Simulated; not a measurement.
# Zr12Si24, r2SCAN: a self-consistent calculation at fixed positions

Program: an electronic-structure code (development build), plane waves with its own PAW datasets. The cell is a slab in vacuum. It was generated, and needn't be a real material.

## Input

Lengths are in Å, energies in eV and positions fractional. Keys for the starting density, mixing and convergence are left out.

```yaml
crystal:
  lattice:
    - [3.410359, 0.0, 0.0]
    - [0.113628, 8.472776, 0.0]
    - [0.0, 0.0, 35.16929927]
  atoms:
    - { symbol: Zr, position: [0.249778, 0.172409, 0.2576813] }
    - { symbol: Zr, position: [0.172585, 0.190333, 0.42930673] }
    - { symbol: Zr, position: [0.109612, 0.228617, 0.61029888] }
    - { symbol: Zr, position: [0.752103, 0.665995, 0.24168807] }
    - { symbol: Zr, position: [0.689472, 0.688558, 0.41934027] }
    - { symbol: Zr, position: [0.633285, 0.721686, 0.59777657] }
    - { symbol: Zr, position: [0.228072, 0.371603, 0.34208263] }
    - { symbol: Zr, position: [0.153082, 0.397991, 0.51884478] }
    - { symbol: Zr, position: [0.076771, 0.419893, 0.69930641] }
    - { symbol: Zr, position: [0.726201, 0.855053, 0.33139712] }
    - { symbol: Zr, position: [0.685434, 0.891168, 0.50878155] }
    - { symbol: Zr, position: [0.606644, 0.919306, 0.6913636] }
    - { symbol: Si, position: [0.200587, 0.653571, 0.3645272] }
    - { symbol: Si, position: [0.125396, 0.696634, 0.54212935] }
    - { symbol: Si, position: [0.106712, 0.757784, 0.72325996] }
    - { symbol: Si, position: [0.740077, 0.154456, 0.30828356] }
    - { symbol: Si, position: [0.694514, 0.185256, 0.49074048] }
    - { symbol: Si, position: [0.612381, 0.241682, 0.66742923] }
    - { symbol: Si, position: [0.195333, 0.862924, 0.27611192] }
    - { symbol: Si, position: [0.176997, 0.896119, 0.45534484] }
    - { symbol: Si, position: [0.135834, 0.940313, 0.62674756] }
    - { symbol: Si, position: [0.699038, 0.387268, 0.39539756] }
    - { symbol: Si, position: [0.639402, 0.421407, 0.57897641] }
    - { symbol: Si, position: [0.575373, 0.454199, 0.75745693] }
    - { symbol: Si, position: [0.21255, 0.057598, 0.36338858] }
    - { symbol: Si, position: [0.127597, 0.089093, 0.54354824] }
    - { symbol: Si, position: [0.096519, 0.138564, 0.71989415] }
    - { symbol: Si, position: [0.705117, 0.557745, 0.31196051] }
    - { symbol: Si, position: [0.67451, 0.59028, 0.49244966] }
    - { symbol: Si, position: [0.622719, 0.621596, 0.66985828] }
    - { symbol: Si, position: [0.26606, 0.464315, 0.27051058] }
    - { symbol: Si, position: [0.218598, 0.493512, 0.45156028] }
    - { symbol: Si, position: [0.14824, 0.535077, 0.63131205] }
    - { symbol: Si, position: [0.66835, 0.982692, 0.40022313] }
    - { symbol: Si, position: [0.660298, 0.029344, 0.57860271] }
    - { symbol: Si, position: [0.569815, 0.059765, 0.75831193] }
kpoints:
  mp_grid: { grid: [5, 2, 1], shift: [0.5, 0.5, 0.0] }
magnetization:
  spin_polarized: false
scf:
  occupations: { method: cold, width: 0.0242 }
  lower_state_search: "off"
hamiltonian:
  pseudopotentials: { kind: paw }
  xc: r2scan
efield:
  axis: 3
  dipole_correction: true
  amplitude: -0.282
basis:
  ecutwfc: 500
```

## Result

- Free energy: -65670.6866 eV per cell, -1824.1857 eV per atom (its zero depends on the PAW datasets)
- Energy extrapolated to zero smearing: -65670.6862 eV per cell
- Valence electrons: 240
- k-points at the start of the run: 5
- Spin: not polarised

Electrons near each atom are the smooth valence density's integral over a sphere (radii in Å: Zr 1.40, Si 1.40). The spheres may overlap, only waves up to 11 Å⁻¹ are summed, and the values aren't ionic charges.

| Atom | Electrons |
|---|---|
| Zr 1 | 10.25 |
| Zr 2 | 10.45 |
| Zr 3 | 10.60 |
| Zr 4 | 10.17 |
| Zr 5 | 10.51 |
| Zr 6 | 10.51 |
| Zr 7 | 10.62 |
| Zr 8 | 10.56 |
| Zr 9 | 10.63 |
| Zr 10 | 10.53 |
| Zr 11 | 10.61 |
| Zr 12 | 10.50 |
| Si 13 | 3.75 |
| Si 14 | 3.72 |
| Si 15 | 3.32 |
| Si 16 | 3.74 |
| Si 17 | 3.59 |
| Si 18 | 3.65 |
| Si 19 | 3.55 |
| Si 20 | 3.62 |
| Si 21 | 3.61 |
| Si 22 | 3.68 |
| Si 23 | 3.60 |
| Si 24 | 2.88 |
| Si 25 | 3.97 |
| Si 26 | 4.10 |
| Si 27 | 3.86 |
| Si 28 | 3.95 |
| Si 29 | 3.97 |
| Si 30 | 3.89 |
| Si 31 | 3.85 |
| Si 32 | 3.85 |
| Si 33 | 3.94 |
| Si 34 | 4.05 |
| Si 35 | 4.18 |
| Si 36 | 3.32 |

Long-wave Fourier components of the smooth valence density, as its integral over the cell times exp(-iG·r), in electrons:

| h k l | d, Å | Re | Im |
|---|---|---|---|
| 0 0 1 | 35.169 | -140 | -10.4 |
| 0 0 2 | 17.585 | -15.7 | -0.57 |
| 0 0 3 | 11.723 | 42.0 | 9.28 |
| 0 0 4 | 8.792 | 13.5 | 2.21 |
| 0 1 0 | 8.473 | -2.76 | 0.08 |
| 0 1 1 | 8.237 | 5.33 | 1.96 |
| 0 1 -1 | 8.237 | -4.19 | -2.25 |
| 0 1 2 | 7.633 | 1.70 | 1.74 |
| 0 1 -2 | 7.633 | 1.34 | 0.85 |
| 0 0 5 | 7.034 | -19.9 | -7.17 |
| 0 1 3 | 6.867 | -3.49 | -3.95 |
| 0 1 -3 | 6.867 | 2.85 | -0.65 |
| 0 1 4 | 6.101 | -0.56 | -0.64 |
| 0 1 -4 | 6.101 | 1.69 | 1.04 |

This state isn't known to be the ground state.
